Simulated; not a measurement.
# Ca2Br2F2, a composed functional: a self-consistent calculation at fixed positions

Program: an electronic-structure code (development build), plane waves with its own PAW datasets. The cell is a known structure type with other elements put in, at an estimated volume. It was generated, and needn't be a real material.

## Input

Lengths are in Å, energies in eV and positions fractional. Keys for the starting density, mixing and convergence are left out.

```yaml
crystal:
  lattice:
    - [3.948627, 0.0, 0.0]
    - [0.0, 3.948627, 0.0]
    - [0.0, 0.0, 6.913646]
  atoms:
    - { symbol: Ca, position: [0.25, 0.25, 0.1962] }
    - { symbol: Ca, position: [0.75, 0.75, 0.8038] }
    - { symbol: Br, position: [0.25, 0.25, 0.6432] }
    - { symbol: Br, position: [0.75, 0.75, 0.3568] }
    - { symbol: F, position: [0.75, 0.25, 0.0] }
    - { symbol: F, position: [0.25, 0.75, 0.0] }
kpoints:
  mp_grid: { grid: [3, 3, 2], shift: [0, 0, 0] }
magnetization:
  spin_polarized: false
scf:
  occupations: { method: fermi_dirac }
hamiltonian:
  pseudopotentials: { kind: paw }
  xc: { exchange: pbesol, correlation: pbesol, exx: { coeff: 0.283 } }
basis:
  ecutwfc: 420
```

## Result

The hybrid ran on the mesh above. Its free energy and density were then corrected to a 5×5×3 mesh, by adding the change that a PBEsol run showed between the two meshes.

- Free energy: -10730.9349 eV per cell, -1788.4891 eV per atom (its zero depends on the PAW datasets)
- Valence electrons: 48
- k-points at the start of the run: 6
- Spin: not polarised

Electrons near each atom are the smooth valence density's integral over a sphere (radii in Å: Ca 1.40, Br 1.40, F 0.96). The spheres may overlap, only waves up to 11 Å⁻¹ are summed, and the values aren't ionic charges.

| Atom | Electrons |
|---|---|
| Ca 1 | 8.39 |
| Ca 2 | 8.39 |
| Br 3 | 6.20 |
| Br 4 | 6.20 |
| F 5 | 6.76 |
| F 6 | 6.76 |

Long-wave Fourier components of the smooth valence density, as its integral over the cell times exp(-iG·r), in electrons:

| h k l | d, Å | Re | Im |
|---|---|---|---|
| 0 0 1 | 6.914 | 11.8 | 0.00 |
| 0 0 2 | 3.457 | 0.48 | 0.00 |
| 0 1 1 | 3.429 | -5.98 | 0.00 |
| 0 1 -1 | 3.429 | 5.98 | 0.00 |
| 1 0 1 | 3.429 | -5.98 | 0.00 |
| 1 0 -1 | 3.429 | 5.98 | 0.00 |
| 1 1 0 | 2.792 | -4.85 | 0.00 |
| 1 -1 0 | 2.792 | 4.85 | 0.00 |
| 0 1 2 | 2.601 | -10.3 | 0.00 |
| 0 1 -2 | 2.601 | 10.3 | 0.00 |
| 1 0 2 | 2.601 | -10.3 | 0.00 |
| 1 0 -2 | 2.601 | 10.3 | 0.00 |
| 1 1 1 | 2.589 | 9.48 | 0.00 |
| 1 1 -1 | 2.589 | 9.48 | 0.00 |

This state isn't known to be the ground state.
